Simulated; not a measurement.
# RbLuO2, PBE: a self-consistent calculation at fixed positions

Program: an electronic-structure code (development build), plane waves with its own PAW datasets. The cell matches entry 1528053 of the Crystallography Open Database, at 1.020 times its volume per atom.

## Input

Lengths are in Å, energies in eV and positions fractional. Keys for the starting density, mixing and convergence are left out.

```yaml
crystal:
  lattice:
    - [3.422326, 0.0, 0.0]
    - [-1.711163, 2.963825, 0.0]
    - [0.0, -1.97588, 6.425247]
  atoms:
    - { symbol: Rb, position: [0.0, 0.0, 0.0] }
    - { symbol: Lu, position: [0.5, 1.0, 0.5] }
    - { symbol: O, position: [0.223, 0.446, 0.669] }
    - { symbol: O, position: [0.777, 0.554, 0.331] }
kpoints:
  mp_grid: { grid: [6, 6, 3], shift: [0.0, 0.5, 0.0] }
magnetization:
  spin_polarized: false
scf:
  occupations: { method: fermi_dirac }
  lower_state_search: "off"
hamiltonian:
  pseudopotentials: { kind: paw }
  xc: pbe
basis:
  ecutwfc: 420
```

## Result

- Free energy: -19140.2712 eV per cell, -4785.0678 eV per atom (its zero depends on the PAW datasets)
- Energy extrapolated to zero smearing: -19140.2712 eV per cell
- Valence electrons: 46
- k-points at the start of the run: 33
- Spin: not polarised

Electrons near each atom are the smooth valence density's integral over a sphere (radii in Å: Rb 1.40, Lu 1.40, O 0.95). The spheres may overlap, only waves up to 11 Å⁻¹ are summed, and the values aren't ionic charges.

| Atom | Electrons |
|---|---|
| Rb 1 | 7.53 |
| Lu 2 | 23.12 |
| O 3 | 5.69 |
| O 4 | 5.69 |

Long-wave Fourier components of the smooth valence density, as its integral over the cell times exp(-iG·r), in electrons:

| h k l | d, Å | Re | Im |
|---|---|---|---|
| 0 0 1 | 6.425 | -20.9 | 0.00 |
| 0 0 2 | 3.213 | 17.3 | 0.00 |
| 0 1 -1 | 2.929 | -11.4 | 0.00 |
| 1 0 0 | 2.929 | -11.4 | 0.00 |
| 1 -1 0 | 2.929 | -11.4 | 0.00 |
| 0 1 0 | 2.833 | 12.2 | 0.00 |
| 1 0 -1 | 2.833 | 12.2 | 0.00 |
| 1 -1 1 | 2.833 | 12.2 | 0.00 |
| 0 1 -2 | 2.525 | 24.9 | 0.00 |
| 1 0 1 | 2.525 | 24.9 | 0.00 |
| 1 -1 -1 | 2.525 | 24.9 | 0.00 |
| 0 1 1 | 2.350 | -6.30 | 0.00 |
| 1 0 -2 | 2.350 | -6.30 | 0.00 |
| 1 -1 2 | 2.350 | -6.30 | 0.00 |

This state isn't known to be the ground state.
